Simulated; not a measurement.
# FH, r2SCAN: a self-consistent calculation at fixed positions

Program: an electronic-structure code (development build), plane waves with its own PAW datasets. The system is an isolated atom, molecule or cluster in a periodic box.

## Input

Lengths are in Å, energies in eV and positions fractional. Keys for the starting density, mixing and convergence are left out.

```yaml
crystal:
  lattice:
    - [9.816033, 0.0, 0.0]
    - [0.0, 9.816033, 0.0]
    - [0.0, 0.0, 9.816033]
  atoms:
    - { symbol: F, position: [0.5, 0.5, 0.460040578], spin: 1.0 }
    - { symbol: H, position: [0.5, 0.5, 0.539959422], spin: 1.0 }
kpoints:
  mp_grid: { grid: [1, 1, 1], shift: [0.0, 0.0, 0.0] }
magnetization:
  spin_polarized: true
scf:
  occupations: { method: fermi_dirac, width: 0.0329 }
hamiltonian:
  pseudopotentials: { kind: paw }
  xc: r2scan
basis:
  ecutwfc: 500
```

## Result

- Free energy: -824.8286 eV per cell, -412.4143 eV per atom (its zero depends on the PAW datasets)
- Energy extrapolated to zero smearing: -824.8286 eV per cell
- Valence electrons: 8
- k-points at the start of the run: 1
- Spin: collinear, with every site's spin moment under 0.01 μB

Electrons near each atom are the smooth valence density's integral over a sphere (radii in Å: F 0.96, H 0.66). The spheres may overlap, only waves up to 11 Å⁻¹ are summed, and the values aren't ionic charges.

| Atom | Electrons |
|---|---|
| F 1 | 6.96 |
| H 2 | 1.80 |

Long-wave Fourier components of the smooth valence density, as its integral over the cell times exp(-iG·r), in electrons:

| h k l | d, Å | Re | Im |
|---|---|---|---|
| 0 0 1 | 9.816 | -7.55 | -1.65 |
| 0 1 0 | 9.816 | -7.76 | 0.00 |
| 1 0 0 | 9.816 | -7.76 | 0.00 |
| 0 1 1 | 6.941 | 7.33 | 1.61 |
| 0 1 -1 | 6.941 | 7.33 | -1.61 |
| 1 0 1 | 6.941 | 7.33 | 1.61 |
| 1 0 -1 | 6.941 | 7.33 | -1.61 |
| 1 1 0 | 6.941 | 7.54 | 0.00 |
| 1 -1 0 | 6.941 | 7.54 | 0.00 |
| 1 1 1 | 5.667 | -7.12 | -1.56 |
| 1 1 -1 | 5.667 | -7.12 | 1.56 |
| 1 -1 1 | 5.667 | -7.12 | -1.56 |
| 1 -1 -1 | 5.667 | -7.12 | 1.56 |
| 0 0 2 | 4.908 | 6.32 | 2.95 |

This state isn't known to be the ground state.
